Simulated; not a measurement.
# Li2Fe2Ti8, PBEsol: a self-consistent calculation at fixed positions

Program: an electronic-structure code (development build), plane waves with its own PAW datasets. The cell is a known structure type with other elements put in, at an estimated volume. It was generated, and needn't be a real material.

## Input

Lengths are in Å, energies in eV and positions fractional. Keys for the starting density, mixing and convergence are left out.

```yaml
crystal:
  lattice:
    - [0.0, 5.7169863, 0.0]
    - [5.7169863, 0.0, 0.0]
    - [2.85849365, 2.85849365, -4.93129415]
  atoms:
    - { symbol: Li, position: [0.0, 0.0, 0.0] }
    - { symbol: Li, position: [0.5, 0.5, 0.0] }
    - { symbol: Fe, position: [0.25, 0.25, 0.5] }
    - { symbol: Fe, position: [0.75, 0.75, 0.5] }
    - { symbol: Ti, position: [0.70492, 0.52566, 0.26942] }
    - { symbol: Ti, position: [0.52566, 0.02566, 0.26942] }
    - { symbol: Ti, position: [0.02566, 0.20492, 0.26942] }
    - { symbol: Ti, position: [0.20492, 0.70492, 0.26942] }
    - { symbol: Ti, position: [0.79508, 0.29508, 0.73058] }
    - { symbol: Ti, position: [0.97434, 0.79508, 0.73058] }
    - { symbol: Ti, position: [0.47434, 0.97434, 0.73058] }
    - { symbol: Ti, position: [0.29508, 0.47434, 0.73058] }
kpoints:
  mp_grid: { grid: [4, 4, 4], shift: [0.0, 0.0, 0.5] }
magnetization:
  spin_polarized: false
scf:
  occupations: { method: fermi_dirac }
hamiltonian:
  pseudopotentials: { kind: paw }
  xc: pbesol
basis:
  ecutwfc: 420
```

## Result

- Free energy: -29091.7881 eV per cell, -2424.3157 eV per atom (its zero depends on the PAW datasets)
- Energy extrapolated to zero smearing: -29091.5316 eV per cell
- Valence electrons: 134
- k-points at the start of the run: 11
- Spin: not polarised

Electrons near each atom are the smooth valence density's integral over a sphere (radii in Å: Li 1.40, Fe 1.40, Ti 1.40). The spheres may overlap, only waves up to 11 Å⁻¹ are summed, and the values aren't ionic charges.

| Atom | Electrons |
|---|---|
| Li 1 | 3.71 |
| Li 2 | 3.71 |
| Fe 3 | 16.51 |
| Fe 4 | 16.51 |
| Ti 5 | 11.24 |
| Ti 6 | 11.24 |
| Ti 7 | 11.24 |
| Ti 8 | 11.24 |
| Ti 9 | 11.24 |
| Ti 10 | 11.24 |
| Ti 11 | 11.24 |
| Ti 12 | 11.24 |

Long-wave Fourier components of the smooth valence density, as its integral over the cell times exp(-iG·r), in electrons:

| h k l | d, Å | Re | Im |
|---|---|---|---|
| 0 0 1 | 4.931 | -32.9 | 0.00 |
| 1 1 1 | 4.043 | 10.6 | 0.00 |
| 1 -1 0 | 4.043 | 10.6 | 0.00 |
| 1 1 0 | 3.126 | -17.4 | 0.00 |
| 1 1 2 | 3.126 | -17.4 | 0.00 |
| 1 -1 1 | 3.126 | -17.4 | 0.00 |
| 1 -1 -1 | 3.126 | -17.4 | 0.00 |
| 0 2 1 | 2.858 | 1.96 | 0.00 |
| 2 0 1 | 2.858 | 1.96 | 0.00 |
| 1 2 2 | 2.475 | 24.7 | 0.00 |
| 1 -2 0 | 2.475 | -24.7 | 0.00 |
| 1 -2 -1 | 2.475 | -24.7 | 0.00 |
| 2 -1 0 | 2.475 | 24.7 | 0.00 |
| 2 -1 1 | 2.475 | 24.7 | 0.00 |

This state isn't known to be the ground state.
